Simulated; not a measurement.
# Mo3Ru3As3, PBE: a self-consistent calculation at fixed positions

Program: an electronic-structure code (development build), plane waves with its own PAW datasets. The cell is a known structure type with other elements put in, then strained and with its atoms displaced. It was generated, and needn't be a real material.

## Input

Lengths are in Å, energies in eV and positions fractional. Keys for the starting density, mixing and convergence are left out.

```yaml
crystal:
  lattice:
    - [6.496649, 0.178412, -0.097766]
    - [-3.093815, 5.630559, 0.185923]
    - [-0.054229, 0.087772, 3.638932]
  atoms:
    - { symbol: Mo, position: [0.598403, 0.028047, 0.483062] }
    - { symbol: Mo, position: [0.416618, 0.409523, 0.539637] }
    - { symbol: Mo, position: [0.002431, 0.57857, 0.501316] }
    - { symbol: Ru, position: [0.253997, 0.030699, 0.000721] }
    - { symbol: Ru, position: [0.734019, 0.75191, 0.005677] }
    - { symbol: Ru, position: [0.9735, 0.242061, 0.012442] }
    - { symbol: As, position: [0.000692, 0.989425, 0.494101] }
    - { symbol: As, position: [0.301918, 0.637037, 0.986251] }
    - { symbol: As, position: [0.700675, 0.337616, 0.029829] }
kpoints:
  mp_grid: { grid: [3, 3, 5], shift: [0.5, 0.0, 0.5] }
magnetization:
  spin_polarized: false
scf:
  occupations: { method: fermi_dirac }
  lower_state_search: "off"
hamiltonian:
  pseudopotentials: { kind: paw }
  xc: pbe
basis:
  ecutwfc: 420
```

## Result

- Free energy: -47070.7639 eV per cell, -5230.0849 eV per atom (its zero depends on the PAW datasets)
- Energy extrapolated to zero smearing: -47070.6100 eV per cell
- Valence electrons: 135
- k-points at the start of the run: 23
- Spin: not polarised

Electrons near each atom are the smooth valence density's integral over a sphere (radii in Å: Mo 1.40, Ru 1.40, As 1.40). The spheres may overlap, only waves up to 11 Å⁻¹ are summed, and the values aren't ionic charges.

| Atom | Electrons |
|---|---|
| Mo 1 | 12.66 |
| Mo 2 | 12.59 |
| Mo 3 | 12.77 |
| Ru 4 | 15.44 |
| Ru 5 | 15.35 |
| Ru 6 | 15.84 |
| As 7 | 14.90 |
| As 8 | 14.58 |
| As 9 | 15.11 |

Long-wave Fourier components of the smooth valence density, as its integral over the cell times exp(-iG·r), in electrons:

| h k l | d, Å | Re | Im |
|---|---|---|---|
| 1 0 0 | 5.780 | 8.90 | 3.01 |
| 0 1 0 | 5.708 | 3.43 | -5.80 |
| 1 -1 0 | 5.510 | 2.94 | 1.15 |
| 0 0 1 | 3.634 | 17.5 | -1.53 |
| 1 1 0 | 3.365 | 10.9 | -1.64 |
| 2 -1 0 | 3.244 | 4.25 | 1.08 |
| 1 -2 0 | 3.206 | 15.6 | -11.8 |
| 0 1 1 | 3.137 | -7.87 | -4.30 |
| 1 -1 -1 | 3.107 | -4.09 | 0.82 |
| 1 0 -1 | 3.082 | -7.52 | 2.70 |
| 1 0 1 | 3.072 | 1.67 | -0.82 |
| 0 1 -1 | 2.999 | -4.24 | 0.93 |
| 1 -1 1 | 2.965 | -6.14 | 6.31 |
| 2 0 0 | 2.890 | -2.21 | 1.01 |

This state isn't known to be the ground state.
